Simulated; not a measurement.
# La2Co2O3Se2, r2SCAN +U: a self-consistent calculation at fixed positions

Program: an electronic-structure code (development build), plane waves with its own PAW datasets. The cell is strained, with displaced atoms. It was generated, and needn't be a real material.

## Input

Lengths are in Å, energies in eV and positions fractional. Keys for the starting density, mixing and convergence are left out.

```yaml
crystal:
  lattice:
    - [0.100157, 3.899777, -0.089364]
    - [4.19365, 0.100157, -0.042225]
    - [2.242488, 2.202261, -9.269931]
  atoms:
    - { symbol: La, position: [0.669757, 0.667285, 0.641948] }
    - { symbol: La, position: [0.307018, 0.315967, 0.371312] }
    - { symbol: Co, position: [0.98274, 0.515626, 0.993582] }
    - { symbol: Co, position: [0.4972, 0.995007, 0.006968] }
    - { symbol: O, position: [0.264458, 0.76845, 0.500858] }
    - { symbol: O, position: [0.760232, 0.258728, 0.497088] }
    - { symbol: O, position: [0.500726, 0.506716, 0.999647] }
    - { symbol: Se, position: [0.100885, 0.099228, 0.802649] }
    - { symbol: Se, position: [0.918477, 0.904593, 0.188021] }
kpoints:
  mp_grid: { grid: [5, 5, 2], shift: [0.0, 0.0, 0.5] }
magnetization:
  spin_polarized: false
scf:
  occupations: { method: fermi_dirac }
  lower_state_search: "off"
hamiltonian:
  pseudopotentials: { kind: paw }
  xc: r2scan
  hubbard:
    projectors: all-electron-ortho-atomic
    sites: [{ species: Co, l: d, u: 5.62, j: 0.9 }]
basis:
  ecutwfc: 500
```

## Result

- Free energy: -35459.0069 eV per cell, -3939.8897 eV per atom (its zero depends on the PAW datasets)
- Energy extrapolated to zero smearing: -35458.9475 eV per cell
- Valence electrons: 106
- k-points at the start of the run: 25
- Spin: not polarised

Electrons near each atom are the smooth valence density's integral over a sphere (radii in Å: La 1.40, Co 1.39, O 0.95, Se 1.40). The spheres may overlap, only waves up to 11 Å⁻¹ are summed, and the values aren't ionic charges.

| Atom | Electrons |
|---|---|
| La 1 | 8.24 |
| La 2 | 8.32 |
| Co 3 | 16.64 |
| Co 4 | 16.43 |
| O 5 | 5.75 |
| O 6 | 5.77 |
| O 7 | 5.72 |
| Se 8 | 15.14 |
| Se 9 | 15.13 |

Eigenvalues of the Hubbard occupation matrices (for one spin):

- Co 3 3d: 0.21 0.67 0.98 0.99 0.99
- Co 4 3d: 0.24 0.62 0.98 0.99 0.99

Long-wave Fourier components of the smooth valence density, as its integral over the cell times exp(-iG·r), in electrons:

| h k l | d, Å | Re | Im |
|---|---|---|---|
| 0 0 1 | 9.196 | 24.8 | 0.71 |
| 0 0 2 | 4.598 | 23.7 | -0.96 |
| 0 1 1 | 4.101 | 11.1 | 1.24 |
| 0 1 0 | 4.068 | 10.8 | 1.48 |
| 1 0 1 | 3.844 | 10.6 | 1.66 |
| 1 0 0 | 3.775 | 10.9 | -0.34 |
| 0 1 2 | 3.489 | -0.49 | -0.94 |
| 0 1 -1 | 3.429 | -1.33 | 4.22 |
| 1 0 2 | 3.354 | -2.62 | 3.35 |
| 1 0 -1 | 3.223 | -0.90 | 1.54 |
| 0 0 3 | 3.065 | 7.71 | -2.91 |
| 1 1 1 | 2.924 | -0.17 | 0.22 |
| 1 1 2 | 2.825 | -9.46 | -2.47 |
| 0 1 3 | 2.790 | -31.6 | -2.44 |

This state isn't known to be the ground state.
